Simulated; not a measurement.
# F6YCs2Na, LDA with spin-orbit coupling: a self-consistent calculation at fixed positions

Program: an electronic-structure code (development build), plane waves with its own PAW datasets. The cell matches entry 1539464 of the Crystallography Open Database, at 1.037 times its volume per atom.

## Input

Lengths are in Å, energies in eV and positions fractional. Keys for the starting density, mixing and convergence are left out.

```yaml
crystal:
  lattice:
    - [0.0, 4.592686, 4.592686]
    - [4.592686, 0.0, 4.592686]
    - [4.592686, 4.592686, 0.0]
  atoms:
    - { symbol: F, position: [0.75, 0.25, 0.25] }
    - { symbol: F, position: [0.25, 0.75, 0.25] }
    - { symbol: F, position: [0.25, 0.75, 0.75] }
    - { symbol: F, position: [0.75, 0.25, 0.75] }
    - { symbol: F, position: [0.25, 0.25, 0.75] }
    - { symbol: F, position: [0.75, 0.75, 0.25] }
    - { symbol: "Y", position: [0.0, 0.0, 0.0] }
    - { symbol: Cs, position: [0.25, 0.25, 0.25] }
    - { symbol: Cs, position: [0.75, 0.75, 0.75] }
    - { symbol: Na, position: [0.5, 0.5, 0.5] }
kpoints:
  mp_grid: { grid: [4, 4, 4], shift: [0.0, 0.0, 0.0] }
magnetization:
  noncollinear: true
  spin_orbit: true
scf:
  occupations: { method: fermi_dirac }
hamiltonian:
  pseudopotentials: { kind: paw_fr }
  xc: lda
basis:
  ecutwfc: 420
```

## Result

- Free energy: -21009.5996 eV per cell, -2100.9600 eV per atom (its zero depends on the PAW datasets)
- Energy extrapolated to zero smearing: -21009.5996 eV per cell
- Valence electrons: 80
- k-points at the start of the run: 8
- Spin: spinor wavefunctions, with every site's spin moment under 0.01 μB

Electrons near each atom are the smooth valence density's integral over a sphere (radii in Å: F 0.96, Y 1.40, Cs 1.40, Na 1.40). The spheres may overlap, only waves up to 11 Å⁻¹ are summed, and the values aren't ionic charges.

| Atom | Electrons |
|---|---|
| F 1 | 6.66 |
| F 2 | 6.66 |
| F 3 | 6.66 |
| F 4 | 6.66 |
| F 5 | 6.66 |
| F 6 | 6.66 |
| Y 7 | 8.79 |
| Cs 8 | 6.67 |
| Cs 9 | 6.67 |
| Na 10 | 8.44 |

Long-wave Fourier components of the smooth valence density, as its integral over the cell times exp(-iG·r), in electrons:

| h k l | d, Å | Re | Im |
|---|---|---|---|
| 0 0 1 | 5.303 | 0.13 | 0.00 |
| 0 1 0 | 5.303 | 0.13 | 0.00 |
| 1 0 0 | 5.303 | 0.13 | 0.00 |
| 1 1 1 | 5.303 | 0.13 | 0.00 |
| 0 1 1 | 4.593 | 17.1 | 0.00 |
| 1 0 1 | 4.593 | 17.1 | 0.00 |
| 1 1 0 | 4.593 | 17.1 | 0.00 |
| 1 2 1 | 3.248 | 7.98 | 0.00 |
| 2 1 1 | 3.248 | 7.98 | 0.00 |
| 0 1 -1 | 3.248 | 7.98 | 0.00 |
| 1 0 -1 | 3.248 | 7.98 | 0.00 |
| 1 1 2 | 3.248 | 7.98 | 0.00 |
| 1 -1 0 | 3.248 | 7.98 | 0.00 |
| 0 1 2 | 2.769 | -1.66 | 0.00 |

This state isn't known to be the ground state.
